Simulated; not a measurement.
# Ca3SbO, PBE: a self-consistent calculation at fixed positions

Program: an electronic-structure code (development build), plane waves with its own PAW datasets. The cell is a crystal's, with a point defect. It was generated, and needn't be a real material.

## Input

Lengths are in Å, energies in eV and positions fractional. Keys for the starting density, mixing and convergence are left out.

```yaml
crystal:
  lattice:
    - [4.746129, -0.021622, -0.2225]
    - [-0.021622, 5.139049, 0.103034]
    - [-0.2225, 0.103034, 4.781153]
  atoms:
    - { symbol: Ca, position: [0.495485, 0.010752, 0.005237] }
    - { symbol: Ca, position: [0.006986, 0.502399, 0.997891] }
    - { symbol: Ca, position: [0.996356, 0.997382, 0.499574] }
    - { symbol: Sb, position: [0.498105, 0.498615, 0.500974] }
    - { symbol: O, position: [0.996049, 0.006428, 0.006904] }
kpoints:
  mp_grid: { grid: [4, 4, 4], shift: [0.5, 0.0, 0.5] }
magnetization:
  spin_polarized: false
scf:
  occupations: { method: fermi_dirac }
  lower_state_search: "off"
hamiltonian:
  pseudopotentials: { kind: paw }
  xc: pbe
basis:
  ecutwfc: 420
```

## Result

- Free energy: -12507.9069 eV per cell, -2501.5814 eV per atom (its zero depends on the PAW datasets)
- Energy extrapolated to zero smearing: -12507.8559 eV per cell
- Valence electrons: 51
- k-points at the start of the run: 32
- Spin: not polarised

Electrons near each atom are the smooth valence density's integral over a sphere (radii in Å: Ca 1.40, Sb 1.40, O 0.95). The spheres may overlap, only waves up to 11 Å⁻¹ are summed, and the values aren't ionic charges.

| Atom | Electrons |
|---|---|
| Ca 1 | 8.55 |
| Ca 2 | 8.48 |
| Ca 3 | 8.54 |
| Sb 4 | 13.15 |
| O 5 | 5.63 |

Long-wave Fourier components of the smooth valence density, as its integral over the cell times exp(-iG·r), in electrons:

| h k l | d, Å | Re | Im |
|---|---|---|---|
| 0 1 0 | 5.136 | 1.00 | -0.62 |
| 0 0 1 | 4.763 | 0.98 | -0.34 |
| 1 0 0 | 4.731 | 0.98 | -0.38 |
| 0 1 1 | 3.566 | 8.71 | -1.15 |
| 1 0 -1 | 3.524 | 8.71 | -0.35 |
| 1 -1 0 | 3.490 | 8.65 | -0.02 |
| 1 1 0 | 3.469 | 8.65 | 0.99 |
| 0 1 -1 | 3.423 | 8.55 | 0.04 |
| 1 0 1 | 3.210 | 8.17 | -0.34 |
| 1 -1 -1 | 2.954 | -20.8 | -0.09 |
| 1 1 -1 | 2.860 | -20.2 | 0.12 |
| 1 1 1 | 2.752 | -19.4 | 0.02 |
| 1 -1 1 | 2.694 | -19.0 | -0.18 |
| 0 2 0 | 2.568 | 26.4 | -0.84 |

This state isn't known to be the ground state.
